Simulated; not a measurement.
# B6K2H6, r2SCAN: a self-consistent calculation at fixed positions

Program: an electronic-structure code (development build), plane waves with its own PAW datasets. The cell is disordered. It was generated, and needn't be a real material.

## Input

Lengths are in Å, energies in eV and positions fractional. Keys for the starting density, mixing and convergence are left out.

```yaml
crystal:
  lattice:
    - [5.159989, 0.852182, 0.584173]
    - [-0.610029, 5.472953, 0.062039]
    - [-0.882932, -0.311737, 6.341361]
  atoms:
    - { symbol: B, position: [0.657262, 0.604733, 0.836108] }
    - { symbol: B, position: [0.117341, 0.831794, 0.552239] }
    - { symbol: B, position: [0.406803, 0.538134, 0.150803] }
    - { symbol: B, position: [0.772393, 0.744087, 0.139554] }
    - { symbol: B, position: [0.009438, 0.300426, 0.925343] }
    - { symbol: B, position: [0.00144, 0.793772, 0.869279] }
    - { symbol: K, position: [0.512484, 0.110904, 0.785217] }
    - { symbol: K, position: [0.991351, 0.334926, 0.398296] }
    - { symbol: H, position: [0.190007, 0.513237, 0.791068] }
    - { symbol: H, position: [0.773932, 0.756863, 0.597654] }
    - { symbol: H, position: [0.245522, 0.880349, 0.050644] }
    - { symbol: H, position: [0.938393, 0.039787, 0.074988] }
    - { symbol: H, position: [0.49936, 0.440783, 0.409575] }
    - { symbol: H, position: [0.364255, 0.118968, 0.184916] }
kpoints:
  mp_grid: { grid: [4, 4, 3], shift: [0.0, 0.5, 0.5] }
magnetization:
  spin_polarized: false
scf:
  occupations: { method: gaussian, width: 0.0523 }
  lower_state_search: "off"
hamiltonian:
  pseudopotentials: { kind: paw }
  xc: r2scan
basis:
  ecutwfc: 500
```

## Result

- Free energy: -4097.8734 eV per cell, -292.7052 eV per atom (its zero depends on the PAW datasets)
- Energy extrapolated to zero smearing: -4097.8704 eV per cell
- Valence electrons: 42
- k-points at the start of the run: 24
- Spin: not polarised

Electrons near each atom are the smooth valence density's integral over a sphere (radii in Å: B 1.15, K 1.40, H 0.66). The spheres may overlap, only waves up to 11 Å⁻¹ are summed, and the values aren't ionic charges.

| Atom | Electrons |
|---|---|
| B 1 | 2.23 |
| B 2 | 2.07 |
| B 3 | 2.00 |
| B 4 | 2.16 |
| B 5 | 2.10 |
| B 6 | 2.31 |
| K 7 | 7.92 |
| K 8 | 7.88 |
| H 9 | 0.54 |
| H 10 | 0.53 |
| H 11 | 0.51 |
| H 12 | 0.53 |
| H 13 | 0.55 |
| H 14 | 0.51 |

Long-wave Fourier components of the smooth valence density, as its integral over the cell times exp(-iG·r), in electrons:

| h k l | d, Å | Re | Im |
|---|---|---|---|
| 0 0 1 | 6.405 | 2.16 | 4.15 |
| 0 1 0 | 5.498 | -0.76 | -4.17 |
| 1 0 0 | 5.252 | 3.09 | 0.96 |
| 0 1 -1 | 4.214 | 3.20 | -2.63 |
| 0 1 1 | 4.131 | 2.05 | 9.14 |
| 1 0 -1 | 4.127 | -3.94 | 7.00 |
| 1 0 1 | 3.999 | -5.88 | -5.41 |
| 1 1 0 | 3.902 | -5.68 | -1.01 |
| 1 -1 0 | 3.701 | -2.83 | -0.45 |
| 1 1 -1 | 3.390 | 6.39 | 5.82 |
| 1 1 1 | 3.277 | -5.89 | 0.68 |
| 1 -1 -1 | 3.217 | -3.60 | 0.99 |
| 0 0 2 | 3.203 | -2.56 | 6.78 |
| 1 -1 1 | 3.192 | 8.64 | -5.95 |

This state isn't known to be the ground state.
